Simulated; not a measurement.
# TmYbSe2, r2SCAN: a self-consistent calculation at fixed positions

Program: an electronic-structure code (development build), plane waves with its own PAW datasets. The cell is a known structure type with other elements put in, then strained and with its atoms displaced. It was generated, and needn't be a real material.

## Input

Lengths are in Å, energies in eV and positions fractional. Keys for the starting density, mixing and convergence are left out.

```yaml
crystal:
  lattice:
    - [1.929564, 3.459385, 0.029127]
    - [-1.859703, 3.419051, -0.018378]
    - [-1.795565, 1.137657, 6.866257]
  atoms:
    - { symbol: Tm, position: [0.492804, 0.003524, 0.511139] }
    - { symbol: Yb, position: [0.044278, 0.998005, 0.002796] }
    - { symbol: Se, position: [0.241652, 0.477795, 0.75511] }
    - { symbol: Se, position: [0.821794, 0.436734, 0.225969] }
kpoints:
  mp_grid: { grid: [5, 6, 3], shift: [0.0, 0.0, 0.0] }
magnetization:
  spin_polarized: false
scf:
  occupations: { method: fermi_dirac }
  lower_state_search: standard
hamiltonian:
  pseudopotentials: { kind: paw }
  xc: r2scan
basis:
  ecutwfc: 500
```

## Result

- Free energy: -37692.1155 eV per cell, -9423.0289 eV per atom (its zero depends on the PAW datasets)
- Energy extrapolated to zero smearing: -37691.9458 eV per cell
- Valence electrons: 79
- k-points at the start of the run: 46
- Spin: not polarised

Electrons near each atom are the smooth valence density's integral over a sphere (radii in Å: Tm 1.40, Yb 1.40, Se 1.40). The spheres may overlap, only waves up to 11 Å⁻¹ are summed, and the values aren't ionic charges.

| Atom | Electrons |
|---|---|
| Tm 1 | 20.96 |
| Yb 2 | 22.28 |
| Se 3 | 15.36 |
| Se 4 | 15.36 |

Long-wave Fourier components of the smooth valence density, as its integral over the cell times exp(-iG·r), in electrons:

| h k l | d, Å | Re | Im |
|---|---|---|---|
| 0 0 1 | 6.887 | 3.71 | 1.24 |
| 0 0 2 | 3.443 | 11.3 | -5.82 |
| 1 1 0 | 3.390 | -2.78 | -5.24 |
| 1 0 0 | 3.317 | 5.80 | -6.71 |
| 1 1 1 | 3.265 | 10.2 | -8.62 |
| 0 1 1 | 3.238 | -4.00 | -0.20 |
| 1 0 -1 | 3.162 | 12.0 | 2.98 |
| 0 1 0 | 3.153 | 11.6 | -6.13 |
| 1 1 -1 | 2.859 | 51.6 | -2.30 |
| 1 0 1 | 2.840 | 51.3 | -7.94 |
| 0 1 2 | 2.749 | 48.5 | 4.66 |
| 1 1 2 | 2.647 | -1.21 | -3.04 |
| 0 1 -1 | 2.599 | 1.28 | -0.09 |
| 1 0 -2 | 2.571 | -7.53 | -3.67 |

This state isn't known to be the ground state.
